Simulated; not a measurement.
# Li6Nd2Sn4, r2SCAN: a self-consistent calculation at fixed positions

Program: an electronic-structure code (development build), plane waves with its own PAW datasets. The cell is a known structure type with other elements put in, at an estimated volume. It was generated, and needn't be a real material.

## Input

Lengths are in Å, energies in eV and positions fractional. Keys for the starting density, mixing and convergence are left out.

```yaml
crystal:
  lattice:
    - [0.0, 7.7446355, 0.0]
    - [4.47137052, 0.0, 0.0]
    - [0.0, 0.0, 7.12217925]
  atoms:
    - { symbol: Li, position: [0.33335, 0.99995, 0.641], spin: 0.0 }
    - { symbol: Li, position: [0.83335, 0.49995, 0.641], spin: 0.0 }
    - { symbol: Li, position: [0.16665, 0.50005, 0.359], spin: 0.0 }
    - { symbol: Li, position: [0.66665, 5.0e-05, 0.359], spin: 0.0 }
    - { symbol: Li, position: [0.0, 0.0, 0.5], spin: 0.0 }
    - { symbol: Li, position: [0.5, 0.5, 0.5], spin: 0.0 }
    - { symbol: Nd, position: [0.0, 0.0, 0.0], spin: 3.0 }
    - { symbol: Nd, position: [0.5, 0.5, 0.0], spin: -3.0 }
    - { symbol: Sn, position: [0.33335, 0.99995, 0.25062], spin: 0.0 }
    - { symbol: Sn, position: [0.83335, 0.49995, 0.25062], spin: 0.0 }
    - { symbol: Sn, position: [0.16665, 0.50005, 0.74938], spin: 0.0 }
    - { symbol: Sn, position: [0.66665, 5.0e-05, 0.74938], spin: 0.0 }
kpoints:
  mp_grid: { grid: [3, 4, 3], shift: [0.5, 0.0, 0.5] }
magnetization:
  spin_polarized: true
scf:
  occupations: { method: fermi_dirac, width: 0.0245 }
hamiltonian:
  pseudopotentials: { kind: paw }
  xc: r2scan
basis:
  ecutwfc: 500
```

## Result

- Free energy: -40081.7015 eV per cell, -3340.1418 eV per atom (its zero depends on the PAW datasets)
- Energy extrapolated to zero smearing: -40081.6948 eV per cell
- Valence electrons: 102
- k-points at the start of the run: 19
- Spin: collinear
- Total spin moment of the cell: about 0.0 μB

Electrons near each atom are the smooth valence density's integral over a sphere (radii in Å: Li 1.40, Nd 1.40, Sn 1.40). The spheres may overlap, only waves up to 11 Å⁻¹ are summed, and the values aren't ionic charges. The spin moments are the program's own, from other spheres that don't overlap.

| Atom | Electrons | Spin moment, μB |
|---|---|---|
| Li 1 | 2.89 | -0.01 |
| Li 2 | 2.89 | 0.01 |
| Li 3 | 2.89 | 0.01 |
| Li 4 | 2.89 | -0.01 |
| Li 5 | 2.65 | 0.00 |
| Li 6 | 2.65 | 0.00 |
| Nd 7 | 11.52 | 3.15 |
| Nd 8 | 11.52 | -3.15 |
| Sn 9 | 12.41 | 0.00 |
| Sn 10 | 12.41 | 0.00 |
| Sn 11 | 12.41 | 0.00 |
| Sn 12 | 12.41 | 0.00 |

Long-wave Fourier components of the smooth valence density, as its integral over the cell times exp(-iG·r), in electrons:

| h k l | d, Å | Re | Im |
|---|---|---|---|
| 0 0 1 | 7.122 | 11.6 | 0.00 |
| 1 1 0 | 3.872 | -2.86 | 0.00 |
| 1 -1 0 | 3.872 | -2.89 | 0.00 |
| 2 0 0 | 3.872 | -2.85 | 0.00 |
| 0 0 2 | 3.561 | -19.5 | 0.00 |
| 1 1 1 | 3.402 | -12.4 | 0.00 |
| 1 1 -1 | 3.402 | 39.6 | 0.00 |
| 1 -1 1 | 3.402 | -12.4 | 0.00 |
| 1 -1 -1 | 3.402 | 39.6 | 0.00 |
| 2 0 1 | 3.402 | 39.7 | 0.00 |
| 2 0 -1 | 3.402 | -12.4 | 0.00 |
| 1 1 2 | 2.621 | 23.4 | 0.00 |
| 1 1 -2 | 2.621 | 34.9 | 0.00 |
| 1 -1 2 | 2.621 | 23.5 | 0.00 |

This state isn't known to be the ground state. An open f shell has many self-consistent states, and a run often ends in a higher one.
